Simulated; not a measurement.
# Cd4F4Na4, PBE: a self-consistent calculation at fixed positions

Program: an electronic-structure code (development build), plane waves with its own PAW datasets. The cell is a known structure type with other elements put in, then strained and with its atoms displaced. It was generated, and needn't be a real material.

## Input

Lengths are in Å, energies in eV and positions fractional. Keys for the starting density, mixing and convergence are left out.

```yaml
crystal:
  lattice:
    - [7.437777, -0.070961, 0.397324]
    - [-0.041878, 4.408063, 0.055184]
    - [0.421869, 0.099284, 7.66584]
  atoms:
    - { symbol: Cd, position: [0.348444, 0.748799, 0.094282] }
    - { symbol: Cd, position: [0.181802, 0.259739, 0.552042] }
    - { symbol: Cd, position: [0.852492, 0.779129, 0.4147] }
    - { symbol: Cd, position: [0.624414, 0.305367, 0.923317] }
    - { symbol: F, position: [0.713631, 0.758357, 0.087138] }
    - { symbol: F, position: [0.779637, 0.217844, 0.609949] }
    - { symbol: F, position: [0.188483, 0.785642, 0.404743] }
    - { symbol: F, position: [0.277958, 0.211214, 0.876848] }
    - { symbol: Na, position: [0.463421, 0.844532, 0.689922] }
    - { symbol: Na, position: [0.01566, 0.244558, 0.178451] }
    - { symbol: Na, position: [0.94356, 0.775973, 0.871923] }
    - { symbol: Na, position: [0.521323, 0.228564, 0.319179] }
kpoints:
  mp_grid: { grid: [3, 4, 3], shift: [0.5, 0.0, 0.5] }
magnetization:
  spin_polarized: false
scf:
  occupations: { method: fermi_dirac }
  lower_state_search: "off"
hamiltonian:
  pseudopotentials: { kind: paw }
  xc: pbe
basis:
  ecutwfc: 420
```

## Result

- Free energy: -42198.1489 eV per cell, -3516.5124 eV per atom (its zero depends on the PAW datasets)
- Energy extrapolated to zero smearing: -42198.1337 eV per cell
- Valence electrons: 144
- k-points at the start of the run: 19
- Spin: not polarised

Electrons near each atom are the smooth valence density's integral over a sphere (radii in Å: Cd 1.40, F 0.96, Na 1.40). The spheres may overlap, only waves up to 11 Å⁻¹ are summed, and the values aren't ionic charges.

| Atom | Electrons |
|---|---|
| Cd 1 | 18.65 |
| Cd 2 | 18.64 |
| Cd 3 | 18.64 |
| Cd 4 | 18.65 |
| F 5 | 6.64 |
| F 6 | 6.61 |
| F 7 | 6.64 |
| F 8 | 6.62 |
| Na 9 | 8.22 |
| Na 10 | 8.22 |
| Na 11 | 8.23 |
| Na 12 | 8.24 |

Long-wave Fourier components of the smooth valence density, as its integral over the cell times exp(-iG·r), in electrons:

| h k l | d, Å | Re | Im |
|---|---|---|---|
| 0 0 1 | 7.630 | 0.97 | -4.91 |
| 1 0 0 | 7.404 | -4.30 | -2.46 |
| 1 0 1 | 5.627 | -27.0 | -0.81 |
| 1 0 -1 | 5.047 | -24.1 | 10.2 |
| 0 1 0 | 4.406 | 7.48 | -0.51 |
| 0 1 1 | 3.861 | 11.1 | 5.14 |
| 1 -1 0 | 3.822 | 6.63 | -7.73 |
| 0 0 2 | 3.815 | 25.9 | 5.04 |
| 0 1 -1 | 3.772 | -26.8 | 4.50 |
| 1 1 0 | 3.752 | -2.73 | 3.56 |
| 2 0 0 | 3.702 | -14.7 | 4.29 |
| 1 0 2 | 3.552 | -16.4 | 3.93 |
| 2 0 1 | 3.482 | 19.3 | -3.14 |
| 1 1 1 | 3.476 | 25.7 | -9.90 |

This state isn't known to be the ground state.
